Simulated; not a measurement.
# ReO2, r2SCAN: a self-consistent calculation at fixed positions

Program: an electronic-structure code (development build), plane waves with its own PAW datasets. The cell is a known structure type with other elements put in, at an estimated volume. It was generated, and needn't be a real material.

## Input

Lengths are in Å, energies in eV and positions fractional. Keys for the starting density, mixing and convergence are left out.

```yaml
crystal:
  lattice:
    - [0.0, 2.407646, 2.407646]
    - [2.407646, 0.0, 2.407646]
    - [2.407646, 2.407646, 0.0]
  atoms:
    - { symbol: Re, position: [0.0, 0.0, 0.0] }
    - { symbol: O, position: [0.25, 0.25, 0.25] }
    - { symbol: O, position: [0.75, 0.75, 0.75] }
kpoints:
  mp_grid: { grid: [6, 6, 6], shift: [0.0, 0.0, 0.0] }
magnetization:
  spin_polarized: false
scf:
  occupations: { method: fermi_dirac, width: 0.0521 }
  lower_state_search: "off"
hamiltonian:
  pseudopotentials: { kind: paw }
  xc: r2scan
basis:
  ecutwfc: 500
```

## Result

- Free energy: -12016.1881 eV per cell, -4005.3960 eV per atom (its zero depends on the PAW datasets)
- Energy extrapolated to zero smearing: -12016.1732 eV per cell
- Valence electrons: 27
- k-points at the start of the run: 16
- Spin: not polarised

Electrons near each atom are the smooth valence density's integral over a sphere (radii in Å: Re 1.40, O 0.95). The spheres may overlap, only waves up to 11 Å⁻¹ are summed, and the values aren't ionic charges.

| Atom | Electrons |
|---|---|
| Re 1 | 14.08 |
| O 2 | 5.87 |
| O 3 | 5.87 |

Long-wave Fourier components of the smooth valence density, as the integral over the cell of the density times exp(-iG·r), in electrons:

| h k l | d, Å | Re | Im |
|---|---|---|---|
| 0 0 1 | 2.780 | 7.50 | 0.00 |
| 0 1 0 | 2.780 | 7.50 | 0.00 |
| 1 0 0 | 2.780 | 7.50 | 0.00 |
| 1 1 1 | 2.780 | 7.50 | 0.00 |
| 0 1 1 | 2.408 | -1.23 | 0.00 |
| 1 0 1 | 2.408 | -1.23 | 0.00 |
| 1 1 0 | 2.408 | -1.23 | 0.00 |
| 0 1 -1 | 1.702 | 7.96 | 0.00 |
| 1 0 -1 | 1.702 | 7.96 | 0.00 |
| 1 1 2 | 1.702 | 7.96 | 0.00 |
| 1 2 1 | 1.702 | 7.96 | 0.00 |
| 1 -1 0 | 1.702 | 7.96 | 0.00 |
| 2 1 1 | 1.702 | 7.96 | 0.00 |
| 1 1 -1 | 1.452 | 2.09 | 0.00 |

This state isn't known to be the ground state.
